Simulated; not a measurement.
# GeRu, PBEsol: a self-consistent calculation at fixed positions

Program: an electronic-structure code (development build), plane waves with its own PAW datasets. The cell is a known structure type with other elements put in, at an estimated volume. It was generated, and needn't be a real material.

## Input

Lengths are in Å, energies in eV and positions fractional. Keys for the starting density, mixing and convergence are left out.

```yaml
crystal:
  lattice:
    - [2.856382, 0.0, 0.0]
    - [0.0, 2.856382, 0.0]
    - [0.0, 0.0, 3.425658]
  atoms:
    - { symbol: Ge, position: [0.0, 0.0, 0.0] }
    - { symbol: Ru, position: [0.5, 0.5, 0.5] }
kpoints:
  mp_grid: { grid: [6, 6, 5], shift: [0.0, 0.0, 0.0] }
magnetization:
  spin_polarized: false
scf:
  occupations: { method: fermi_dirac }
  lower_state_search: "off"
hamiltonian:
  pseudopotentials: { kind: paw }
  xc: pbesol
basis:
  ecutwfc: 420
```

## Result

- Free energy: -10070.2550 eV per cell, -5035.1275 eV per atom (its zero depends on the PAW datasets)
- Energy extrapolated to zero smearing: -10070.2322 eV per cell
- Valence electrons: 30
- k-points at the start of the run: 30
- Spin: not polarised

Electrons near each atom are the smooth valence density's integral over a sphere (radii in Å: Ge 1.40, Ru 1.40). The spheres may overlap, only waves up to 11 Å⁻¹ are summed, and the values aren't ionic charges.

| Atom | Electrons |
|---|---|
| Ge 1 | 13.22 |
| Ru 2 | 15.37 |

Long-wave Fourier components of the smooth valence density, as the integral over the cell of the density times exp(-iG·r), in electrons:

| h k l | d, Å | Re | Im |
|---|---|---|---|
| 0 0 1 | 3.426 | -0.47 | 0.00 |
| 0 1 0 | 2.856 | 0.14 | 0.00 |
| 1 0 0 | 2.856 | 0.14 | 0.00 |
| 0 1 1 | 2.194 | 14.5 | 0.00 |
| 0 1 -1 | 2.194 | 14.5 | 0.00 |
| 1 0 1 | 2.194 | 14.5 | 0.00 |
| 1 0 -1 | 2.194 | 14.5 | 0.00 |
| 1 1 0 | 2.020 | 13.2 | 0.00 |
| 1 -1 0 | 2.020 | 13.2 | 0.00 |
| 1 1 1 | 1.740 | 2.04 | 0.00 |
| 1 1 -1 | 1.740 | 2.04 | 0.00 |
| 1 -1 1 | 1.740 | 2.04 | 0.00 |
| 1 -1 -1 | 1.740 | 2.04 | 0.00 |
| 0 0 2 | 1.713 | 10.6 | 0.00 |

This state isn't known to be the ground state.
